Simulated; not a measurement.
# Pb2I2F2Br, a composed functional: a self-consistent calculation at fixed positions

Program: an electronic-structure code (development build), plane waves with its own PAW datasets. The cell is a crystal's, with a point defect. It was generated, and needn't be a real material.

## Input

Lengths are in Å, energies in eV and positions fractional. Keys for the starting density, mixing and convergence are left out.

```yaml
crystal:
  lattice:
    - [4.285429, 0.000704, 0.021248]
    - [0.000704, 4.521844, -0.15429]
    - [0.044127, -0.320421, 9.503813]
  atoms:
    - { symbol: Pb, position: [0.260041, 0.230702, 0.138538] }
    - { symbol: Pb, position: [0.739058, 0.73406, 0.831634] }
    - { symbol: I, position: [0.324462, 0.249741, 0.688048] }
    - { symbol: I, position: [0.727404, 0.75334, 0.333181] }
    - { symbol: F, position: [0.816777, 0.231527, 0.998603] }
    - { symbol: F, position: [0.265791, 0.735281, 0.036991] }
    - { symbol: Br, position: [0.29656, 0.665603, 0.506425] }
kpoints:
  mp_grid: { grid: [3, 3, 1], shift: [0, 0, 0] }
magnetization:
  spin_polarized: false
scf:
  occupations: { method: fermi_dirac }
hamiltonian:
  pseudopotentials: { kind: paw }
  xc: { exchange: pbe, correlation: pbe, exx: { coeff: 0.409 } }
total_charge: 1
basis:
  ecutwfc: 420
```

## Result

The hybrid ran on the mesh above. Its free energy and density were then corrected to a 4×4×2 mesh, by adding the change that a PBE run showed between the two meshes.

- Free energy: -43262.3223 eV per cell, -6180.3318 eV per atom (its zero depends on the PAW datasets)
- Valence electrons: 82
- k-points at the start of the run: 5
- Spin: not polarised

Electrons near each atom are the smooth valence density's integral over a sphere (radii in Å: Pb 1.40, I 1.40, F 0.96, Br 1.40). The spheres may overlap, only waves up to 11 Å⁻¹ are summed, and the values aren't ionic charges.

| Atom | Electrons |
|---|---|
| Pb 1 | 11.64 |
| Pb 2 | 11.61 |
| I 3 | 15.11 |
| I 4 | 15.04 |
| F 5 | 6.71 |
| F 6 | 6.71 |
| Br 7 | 6.12 |

Long-wave Fourier components of the smooth valence density, as its integral over the cell times exp(-iG·r), in electrons:

| h k l | d, Å | Re | Im |
|---|---|---|---|
| 0 0 1 | 9.487 | 7.75 | 1.06 |
| 0 0 2 | 4.744 | -6.43 | -2.33 |
| 0 1 0 | 4.514 | -1.71 | 3.85 |
| 1 0 0 | 4.285 | -8.32 | -3.54 |
| 0 1 -1 | 4.188 | -5.97 | -4.91 |
| 0 1 1 | 3.973 | 10.6 | -8.27 |
| 1 0 1 | 3.920 | 9.65 | -3.32 |
| 1 0 -1 | 3.891 | 1.12 | 3.74 |
| 0 1 -2 | 3.387 | 28.1 | 3.05 |
| 1 0 2 | 3.195 | -27.4 | -1.38 |
| 1 0 -2 | 3.165 | 38.4 | -6.67 |
| 0 1 2 | 3.165 | -29.0 | 0.57 |
| 0 0 3 | 3.162 | 12.5 | -11.5 |
| 1 1 0 | 3.109 | -20.8 | 0.64 |

This state isn't known to be the ground state.
